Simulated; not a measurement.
# Ni3O6Ag6, revPBE: a self-consistent calculation at fixed positions

Program: an electronic-structure code (development build), plane waves with its own PAW datasets. The cell is a slab in vacuum. It was generated, and needn't be a real material.

## Input

Lengths are in Å, energies in eV and positions fractional. Keys for the starting density, mixing and convergence are left out.

```yaml
crystal:
  lattice:
    - [2.883785, 0.0, 0.0]
    - [-1.308159, 7.860186, 0.0]
    - [0.0, 0.0, 23.77932587]
  atoms:
    - { symbol: Ni, position: [0.759475, 0.055383, 0.39550082], spin: 2.0 }
    - { symbol: Ni, position: [0.240947, 0.044569, 0.50002857], spin: -2.0 }
    - { symbol: Ni, position: [0.816089, 0.115477, 0.60762304], spin: 2.0 }
    - { symbol: O, position: [0.195713, 0.933933, 0.43565729] }
    - { symbol: O, position: [0.796426, 0.960333, 0.54456424] }
    - { symbol: O, position: [0.312449, 0.994219, 0.64254664] }
    - { symbol: O, position: [0.257673, 0.113427, 0.35745336] }
    - { symbol: O, position: [0.876952, 0.20194, 0.46075647] }
    - { symbol: O, position: [0.355377, 0.21467, 0.5622789] }
    - { symbol: Ag, position: [0.077926, 0.67348, 0.37175421] }
    - { symbol: Ag, position: [0.598653, 0.691342, 0.47506414] }
    - { symbol: Ag, position: [0.246793, 0.739087, 0.57953645] }
    - { symbol: Ag, position: [0.450224, 0.400094, 0.41493731] }
    - { symbol: Ag, position: [0.979601, 0.420789, 0.52518233] }
    - { symbol: Ag, position: [0.562733, 0.468039, 0.62614617] }
kpoints:
  mp_grid: { grid: [6, 3, 1], shift: [0.5, 0.5, 0.0] }
magnetization:
  spin_polarized: true
scf:
  occupations: { method: fermi_dirac, width: 0.0204 }
hamiltonian:
  pseudopotentials: { kind: paw }
  xc: revpbe
efield:
  axis: 3
  dipole_correction: true
  amplitude: -0.028
basis:
  ecutwfc: 420
```

## Result

- Free energy: -66506.3375 eV per cell, -4433.7558 eV per atom (its zero depends on the PAW datasets)
- Energy extrapolated to zero smearing: -66506.3343 eV per cell
- Valence electrons: 204
- k-points at the start of the run: 9
- Spin: collinear

Electrons near each atom are the smooth valence density's integral over a sphere (radii in Å: Ni 1.38, O 0.95, Ag 1.40). The spheres may overlap, only waves up to 11 Å⁻¹ are summed, and the values aren't ionic charges. The spin moments are the program's own, from other spheres that don't overlap.

| Atom | Electrons | Spin moment, μB |
|---|---|---|
| Ni 1 | 18.88 | 0.52 |
| Ni 2 | 18.87 | -0.37 |
| Ni 3 | 18.30 | 0.50 |
| O 4 | 5.70 | -0.01 |
| O 5 | 5.71 | 0.07 |
| O 6 | 5.52 | 0.05 |
| O 7 | 5.66 | 0.11 |
| O 8 | 5.62 | 0.07 |
| O 9 | 5.65 | 0.03 |
| Ag 10 | 17.98 | 0.00 |
| Ag 11 | 18.09 | 0.00 |
| Ag 12 | 18.04 | 0.01 |
| Ag 13 | 18.04 | 0.01 |
| Ag 14 | 18.15 | 0.01 |
| Ag 15 | 18.01 | 0.00 |

Long-wave Fourier components of the smooth valence density, as the integral over the cell of the density times exp(-iG·r), in electrons:

| h k l | d, Å | Re | Im |
|---|---|---|---|
| 0 0 1 | 23.779 | -172 | -0.30 |
| 0 0 2 | 11.890 | 94.5 | 0.18 |
| 0 0 3 | 7.926 | -11.1 | 0.46 |
| 0 1 0 | 7.860 | 6.12 | -5.28 |
| 0 1 1 | 7.463 | 0.12 | 2.19 |
| 0 1 -1 | 7.463 | -11.0 | 6.73 |
| 0 1 2 | 6.557 | -2.70 | 0.62 |
| 0 1 -2 | 6.557 | 10.4 | -5.01 |
| 0 0 4 | 5.945 | -40.1 | -1.32 |
| 0 1 3 | 5.581 | -0.10 | -2.08 |
| 0 1 -3 | 5.581 | -3.86 | 0.27 |
| 0 0 5 | 4.756 | 44.6 | 1.98 |
| 0 1 4 | 4.741 | 5.35 | 2.32 |
| 0 1 -4 | 4.741 | -4.50 | 5.29 |

This state isn't known to be the ground state.
